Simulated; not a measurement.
# Hf3Sb2, a composed functional: a self-consistent calculation at fixed positions

Program: an electronic-structure code (development build), plane waves with its own PAW datasets. The cell is a known structure type with other elements put in, then strained and with its atoms displaced. It was generated, and needn't be a real material.

## Input

Lengths are in Å, energies in eV and positions fractional. Keys for the starting density, mixing and convergence are left out.

```yaml
crystal:
  lattice:
    - [2.385119, 4.071751, -0.082859]
    - [-2.419903, 4.091834, -0.17722]
    - [0.149166, -0.237368, 7.545653]
  atoms:
    - { symbol: Hf, position: [0.972557, 0.036613, 0.978419] }
    - { symbol: Sb, position: [0.333521, 0.343524, 0.237104] }
    - { symbol: Sb, position: [0.647757, 0.660331, 0.754657] }
    - { symbol: Hf, position: [0.368285, 0.27164, 0.647158] }
    - { symbol: Hf, position: [0.634025, 0.707669, 0.381711] }
kpoints:
  mp_grid: { grid: [3, 3, 1], shift: [0, 0, 0] }
magnetization:
  spin_polarized: false
scf:
  occupations: { method: methfessel_paxton, width: 0.0383 }
hamiltonian:
  pseudopotentials: { kind: paw }
  xc:
    exchange: pbe
    correlation: pbe
    exx: { coeff: 0.385, omega: 0.282 }
basis:
  ecutwfc: 420
```

## Result

The hybrid ran on the mesh above. Its free energy and density were then corrected to a 4×4×3 mesh, by adding the change that a PBE run showed between the two meshes.

- Free energy: -60146.8145 eV per cell, -12029.3629 eV per atom (its zero depends on the PAW datasets)
- Valence electrons: 108
- k-points at the start of the run: 5
- Spin: not polarised

Electrons near each atom are the smooth valence density's integral over a sphere (radii in Å: Hf 1.40, Sb 1.40). The spheres may overlap, only waves up to 11 Å⁻¹ are summed, and the values aren't ionic charges.

| Atom | Electrons |
|---|---|
| Hf 1 | 23.49 |
| Sb 2 | 13.19 |
| Sb 3 | 13.33 |
| Hf 4 | 23.86 |
| Hf 5 | 23.79 |

Long-wave Fourier components of the smooth valence density, as its integral over the cell times exp(-iG·r), in electrons:

| h k l | d, Å | Re | Im |
|---|---|---|---|
| 0 0 1 | 7.530 | -6.98 | 6.25 |
| 0 1 0 | 4.149 | -0.29 | -5.13 |
| 1 0 0 | 4.126 | -19.7 | 2.99 |
| 1 1 0 | 4.076 | -12.7 | -2.96 |
| 0 0 2 | 3.765 | -5.61 | 4.84 |
| 0 1 -1 | 3.740 | 12.0 | -11.3 |
| 1 1 -1 | 3.683 | 37.9 | 1.60 |
| 1 0 1 | 3.621 | 39.1 | 0.55 |
| 1 0 -1 | 3.616 | 31.9 | 0.99 |
| 0 1 1 | 3.537 | 34.0 | -2.86 |
| 1 1 1 | 3.493 | 29.0 | 2.98 |
| 0 1 -2 | 2.884 | 57.8 | -0.53 |
| 1 1 -2 | 2.857 | -3.45 | -11.4 |
| 1 0 2 | 2.783 | 0.59 | 12.1 |

This state isn't known to be the ground state.
